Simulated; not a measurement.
# Ba4OS2, PBE: a self-consistent calculation at fixed positions

Program: an electronic-structure code (development build), plane waves with its own PAW datasets. The cell is a known structure type with other elements put in, then strained and with its atoms displaced. It was generated, and needn't be a real material.

## Input

Lengths are in Å, energies in eV and positions fractional. Keys for the starting density, mixing and convergence are left out.

```yaml
crystal:
  lattice:
    - [0.003719, 5.164403, -0.020025]
    - [5.186345, 0.003719, -0.024787]
    - [2.638507, 2.619184, -9.083076]
  atoms:
    - { symbol: Ba, position: [0.333646, 0.341398, 0.367399] }
    - { symbol: Ba, position: [0.669242, 0.684374, 0.640648] }
    - { symbol: O, position: [0.514193, 0.505216, 0.97182] }
    - { symbol: S, position: [0.128185, 0.146396, 0.720042] }
    - { symbol: S, position: [0.878394, 0.879994, 0.252623] }
    - { symbol: Ba, position: [0.500415, 0.973288, 0.986906] }
    - { symbol: Ba, position: [0.996267, 0.532818, 0.002768] }
kpoints:
  mp_grid: { grid: [4, 4, 2], shift: [0.0, 0.5, 0.0] }
magnetization:
  spin_polarized: false
scf:
  occupations: { method: fermi_dirac }
  lower_state_search: "off"
hamiltonian:
  pseudopotentials: { kind: paw }
  xc: pbe
basis:
  ecutwfc: 420
```

## Result

- Free energy: -26178.3387 eV per cell, -3739.7627 eV per atom (its zero depends on the PAW datasets)
- Energy extrapolated to zero smearing: -26178.2212 eV per cell
- Valence electrons: 58
- k-points at the start of the run: 16
- Spin: not polarised

Electrons near each atom are the smooth valence density's integral over a sphere (radii in Å: Ba 1.40, O 0.95, S 1.32). The spheres may overlap, only waves up to 11 Å⁻¹ are summed, and the values aren't ionic charges.

| Atom | Electrons |
|---|---|
| Ba 1 | 7.33 |
| Ba 2 | 7.32 |
| O 3 | 5.60 |
| S 4 | 5.16 |
| S 5 | 5.15 |
| Ba 6 | 7.44 |
| Ba 7 | 7.43 |

Long-wave Fourier components of the smooth valence density, as its integral over the cell times exp(-iG·r), in electrons:

| h k l | d, Å | Re | Im |
|---|---|---|---|
| 0 0 1 | 9.060 | 10.7 | 1.80 |
| 0 1 1 | 4.999 | -3.84 | 2.72 |
| 1 0 1 | 4.977 | -3.96 | -0.45 |
| 0 1 0 | 4.973 | -5.32 | 2.57 |
| 1 0 0 | 4.956 | -5.25 | 0.60 |
| 0 0 2 | 4.530 | 6.83 | 1.30 |
| 0 1 2 | 3.954 | -1.95 | -0.61 |
| 1 0 2 | 3.940 | -2.06 | -3.85 |
| 0 1 -1 | 3.916 | -1.45 | 3.02 |
| 1 0 -1 | 3.910 | -1.19 | 2.85 |
| 1 1 1 | 3.662 | 12.2 | -1.08 |
| 1 -1 0 | 3.657 | 12.2 | 0.52 |
| 1 1 2 | 3.410 | -10.5 | 1.53 |
| 1 -1 -1 | 3.393 | -8.85 | -1.65 |

This state isn't known to be the ground state.
